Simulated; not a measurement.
# Cd, PBE: a self-consistent calculation at fixed positions

Program: an electronic-structure code (development build), plane waves with its own PAW datasets. The cell is a known structure type with other elements put in, then strained and with its atoms displaced. It was generated, and needn't be a real material.

## Input

Lengths are in Å, energies in eV and positions fractional. Keys for the starting density, mixing and convergence are left out.

```yaml
crystal:
  lattice:
    - [-1.775315, 1.829452, 1.78702]
    - [1.914116, -1.809902, 1.90627]
    - [1.783403, 1.81799, -1.76747]
  atoms:
    - { symbol: Cd, position: [0.092554, 0.003013, 0.192358] }
kpoints:
  mp_grid: { grid: [7, 7, 7], shift: [0.0, 0.0, 0.0] }
magnetization:
  spin_polarized: false
scf:
  occupations: { method: fermi_dirac }
  lower_state_search: "off"
hamiltonian:
  pseudopotentials: { kind: paw }
  xc: pbe
basis:
  ecutwfc: 420
```

## Result

- Free energy: -8254.4117 eV per cell, -8254.4117 eV per atom (its zero depends on the PAW datasets)
- Energy extrapolated to zero smearing: -8254.4055 eV per cell
- Valence electrons: 20
- k-points at the start of the run: 172
- Spin: not polarised

Electrons near each atom are the smooth valence density's integral over a sphere (radii in Å: Cd 1.40). The spheres may overlap, only waves up to 11 Å⁻¹ are summed, and the values aren't ionic charges.

| Atom | Electrons |
|---|---|
| Cd 1 | 18.64 |

Long-wave Fourier components of the smooth valence density, as its integral over the cell times exp(-iG·r), in electrons:

| h k l | d, Å | Re | Im |
|---|---|---|---|
| 0 1 0 | 2.711 | 12.5 | -0.24 |
| 1 0 0 | 2.606 | 10.1 | -6.64 |
| 0 0 1 | 2.599 | 4.27 | -11.3 |
| 1 -1 0 | 2.589 | 10.2 | -6.41 |
| 0 1 -1 | 2.579 | 4.45 | 11.1 |
| 1 0 -1 | 2.515 | 9.49 | 6.87 |
| 1 -1 -1 | 1.845 | 6.64 | 5.01 |
| 1 1 -1 | 1.843 | 6.82 | 4.75 |
| 1 -1 1 | 1.824 | -1.63 | -8.03 |
| 1 1 0 | 1.548 | 5.15 | -3.53 |
| 0 1 1 | 1.547 | 2.10 | -5.88 |
| 1 -2 0 | 1.537 | 5.28 | -3.19 |
| 0 2 -1 | 1.534 | 2.39 | 5.66 |
| 1 0 1 | 1.520 | -1.31 | -5.89 |

This state isn't known to be the ground state.
